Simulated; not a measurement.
# SnLiPd, r2SCAN: a self-consistent calculation at fixed positions

Program: an electronic-structure code (development build), plane waves with its own PAW datasets. The cell is a known structure type with other elements put in, then strained and with its atoms displaced. It was generated, and needn't be a real material.

## Input

Lengths are in Å, energies in eV and positions fractional. Keys for the starting density, mixing and convergence are left out.

```yaml
crystal:
  lattice:
    - [-0.028714, 3.025794, 3.046283]
    - [3.047521, 0.005198, 3.012372]
    - [3.085983, 3.030344, -0.033264]
  atoms:
    - { symbol: Sn, position: [0.497178, 0.509675, 0.475019] }
    - { symbol: Li, position: [0.006026, 1.6e-05, 0.986228] }
    - { symbol: Pd, position: [0.233891, 0.245251, 0.267153] }
kpoints:
  mp_grid: { grid: [5, 5, 5], shift: [0.5, 0.0, 0.5] }
magnetization:
  spin_polarized: false
scf:
  occupations: { method: fermi_dirac, width: 0.1194 }
  lower_state_search: "off"
hamiltonian:
  pseudopotentials: { kind: paw }
  xc: r2scan
basis:
  ecutwfc: 500
```

## Result

- Free energy: -13230.7805 eV per cell, -4410.2602 eV per atom (its zero depends on the PAW datasets)
- Energy extrapolated to zero smearing: -13230.7534 eV per cell
- Valence electrons: 35
- k-points at the start of the run: 63
- Spin: not polarised

Electrons near each atom are the smooth valence density's integral over a sphere (radii in Å: Sn 1.40, Li 1.40, Pd 1.40). The spheres may overlap, only waves up to 11 Å⁻¹ are summed, and the values aren't ionic charges.

| Atom | Electrons |
|---|---|
| Sn 1 | 12.35 |
| Li 2 | 2.86 |
| Pd 3 | 17.52 |

Long-wave Fourier components of the smooth valence density, as its integral over the cell times exp(-iG·r), in electrons:

| h k l | d, Å | Re | Im |
|---|---|---|---|
| 0 0 1 | 3.551 | -8.57 | -14.3 |
| 1 0 0 | 3.544 | -5.89 | -13.3 |
| 1 1 1 | 3.501 | -7.39 | 12.0 |
| 0 1 0 | 3.493 | -6.73 | -12.4 |
| 0 1 1 | 3.080 | -1.75 | 1.90 |
| 1 1 0 | 3.045 | -1.64 | -1.98 |
| 1 0 1 | 3.026 | -1.86 | 1.60 |
| 1 0 -1 | 2.190 | 15.6 | 0.73 |
| 1 1 2 | 2.162 | 15.3 | 1.06 |
| 1 -1 0 | 2.155 | 15.5 | 0.97 |
| 2 1 1 | 2.147 | 15.3 | 1.78 |
| 0 1 -1 | 2.146 | 15.2 | -0.25 |
| 1 2 1 | 2.142 | 15.4 | 0.81 |
| 0 1 2 | 1.865 | -1.95 | 5.51 |

This state isn't known to be the ground state.
